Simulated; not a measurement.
# Pd2SnTm, LDA +U: a self-consistent calculation at fixed positions

Program: an electronic-structure code (development build), plane waves with its own PAW datasets. The cell matches entry 1538600 of the Crystallography Open Database, at 0.966 times its volume per atom.

## Input

Lengths are in Å, energies in eV and positions fractional. Keys for the starting density, mixing and convergence are left out.

```yaml
crystal:
  lattice:
    - [0.0, 3.2960682, 3.2960682]
    - [3.2960682, 0.0, 3.2960682]
    - [3.2960682, 3.2960682, 0.0]
  atoms:
    - { symbol: Pd, position: [0.25, 0.25, 0.25], spin: 1, spin_axis: [0.53452, 0.80178, 0.26726] }
    - { symbol: Pd, position: [0.75, 0.75, 0.75], spin: 1, spin_axis: [-0.8165, -0.40825, 0.40825] }
    - { symbol: Sn, position: [0.0, 0.0, 0.0] }
    - { symbol: Tm, position: [0.5, 0.5, 0.5], spin: 2, spin_axis: [0.53452, 0.80178, 0.26726] }
kpoints:
  mp_grid: { grid: [5, 5, 5], shift: [0.0, 0.0, 0.0] }
magnetization:
  noncollinear: true
  spin_orbit: false
scf:
  occupations: { method: gaussian, width: 0.1393 }
hamiltonian:
  pseudopotentials: { kind: paw }
  xc: lda
  hubbard:
    projectors: all-electron-ortho-atomic
    sites:
      - { species: Pd, l: d, u_eff: 2.15 }
      - { species: Tm, l: f, u_eff: 3.67 }
basis:
  ecutwfc: 420
```

## Result

- Free energy: -32252.2404 eV per cell, -8063.0601 eV per atom (its zero depends on the PAW datasets)
- Energy extrapolated to zero smearing: -32252.2135 eV per cell
- Valence electrons: 73
- k-points at the start of the run: 125
- Spin: spinor wavefunctions
- Total spin moment of the cell: about (0.8, 1.2, 0.4) μB

Electrons near each atom are the smooth valence density's integral over a sphere (radii in Å: Pd 1.40, Sn 1.40, Tm 1.40). The spheres may overlap, only waves up to 11 Å⁻¹ are summed, and the values aren't ionic charges. The spin moments are the program's own, under a smooth weight round each atom that overlaps its neighbours', so an atom can show some of a neighbour's spin and they needn't add up to the total.

| Atom | Electrons | Spin moment (x, y, z), μB |
|---|---|---|
| Pd 1 | 17.41 | 0.01, 0.01, 0.00 |
| Pd 2 | 17.41 | 0.01, 0.01, 0.00 |
| Sn 3 | 12.36 | 0.00, 0.01, 0.00 |
| Tm 4 | 21.09 | 0.74, 1.11, 0.37 |

Eigenvalues of the Hubbard occupation matrices (spin and orbital together):

- Pd 1 4d: 0.94 0.94 0.94 0.94 0.94 0.94 0.94 0.94 0.94 0.94
- Pd 2 4d: 0.94 0.94 0.94 0.94 0.94 0.94 0.94 0.94 0.94 0.94
- Tm 4 4f: 0.01 0.60 0.99 0.99 0.99 0.99 1.00 1.00 1.00 1.00 1.00 1.00 1.00 1.00

Long-wave Fourier components of the smooth valence density, as its integral over the cell times exp(-iG·r), in electrons:

| h k l | d, Å | Re | Im |
|---|---|---|---|
| 0 0 1 | 3.806 | -8.03 | 0.00 |
| 0 1 0 | 3.806 | -8.03 | 0.00 |
| 1 0 0 | 3.806 | -8.03 | 0.00 |
| 1 1 1 | 3.806 | -8.03 | 0.00 |
| 0 1 1 | 3.296 | 0.32 | 0.00 |
| 1 0 1 | 3.296 | 0.32 | 0.00 |
| 1 1 0 | 3.296 | 0.33 | 0.00 |
| 0 1 -1 | 2.331 | 37.8 | 0.00 |
| 1 0 -1 | 2.331 | 37.8 | 0.00 |
| 1 1 2 | 2.331 | 37.8 | 0.00 |
| 1 2 1 | 2.331 | 37.8 | 0.00 |
| 1 -1 0 | 2.331 | 37.8 | 0.00 |
| 2 1 1 | 2.331 | 37.8 | 0.00 |
| 0 1 2 | 1.988 | -6.38 | 0.00 |

This state isn't known to be the ground state. An open f shell has many self-consistent states, and a run often ends in a higher one.
